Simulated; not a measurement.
# La2CdMg, PBEsol: a self-consistent calculation at fixed positions

Program: an electronic-structure code (development build), plane waves with its own PAW datasets. The cell is a known structure type with other elements put in, then strained and with its atoms displaced. It was generated, and needn't be a real material.

## Input

Lengths are in Å, energies in eV and positions fractional. Keys for the starting density, mixing and convergence are left out.

```yaml
crystal:
  lattice:
    - [0.009076, 3.736057, 3.653283]
    - [3.566982, 0.090255, 3.572104]
    - [3.661328, 3.749223, -0.004091]
  atoms:
    - { symbol: La, position: [0.250564, 0.241493, 0.25909] }
    - { symbol: La, position: [0.761836, 0.74087, 0.748428] }
    - { symbol: Cd, position: [0.999346, 0.006863, 0.008844] }
    - { symbol: Mg, position: [0.488662, 0.512743, 0.508365] }
kpoints:
  mp_grid: { grid: [4, 5, 4], shift: [0.5, 0.0, 0.5] }
magnetization:
  spin_polarized: false
scf:
  occupations: { method: fermi_dirac, width: 0.123 }
  lower_state_search: "off"
hamiltonian:
  pseudopotentials: { kind: paw }
  xc: pbesol
basis:
  ecutwfc: 420
```

## Result

- Free energy: -22418.8130 eV per cell, -5604.7033 eV per atom (its zero depends on the PAW datasets)
- Energy extrapolated to zero smearing: -22418.7328 eV per cell
- Valence electrons: 52
- k-points at the start of the run: 40
- Spin: not polarised

Electrons near each atom are the smooth valence density's integral over a sphere (radii in Å: La 1.40, Cd 1.40, Mg 1.40). The spheres may overlap, only waves up to 11 Å⁻¹ are summed, and the values aren't ionic charges.

| Atom | Electrons |
|---|---|
| La 1 | 8.39 |
| La 2 | 8.39 |
| Cd 3 | 18.99 |
| Mg 4 | 9.14 |

Long-wave Fourier components of the smooth valence density, as its integral over the cell times exp(-iG·r), in electrons:

| h k l | d, Å | Re | Im |
|---|---|---|---|
| 0 0 1 | 4.246 | 7.59 | -0.46 |
| 1 1 1 | 4.237 | 7.97 | -1.03 |
| 1 0 0 | 4.226 | 8.48 | -0.53 |
| 0 1 0 | 4.101 | 7.89 | -0.04 |
| 1 0 1 | 3.696 | 12.1 | 0.05 |
| 1 1 0 | 3.613 | 12.2 | -0.83 |
| 0 1 1 | 3.608 | 12.1 | -2.85 |
| 1 1 2 | 2.619 | 24.6 | -2.76 |
| 2 1 1 | 2.612 | 24.7 | -1.30 |
| 1 0 -1 | 2.584 | 24.4 | 1.44 |
| 0 1 -1 | 2.556 | 24.1 | 0.41 |
| 1 -1 0 | 2.545 | 23.9 | 1.02 |
| 1 2 1 | 2.523 | 23.6 | -2.27 |
| 2 1 2 | 2.245 | 4.22 | -1.26 |

This state isn't known to be the ground state.
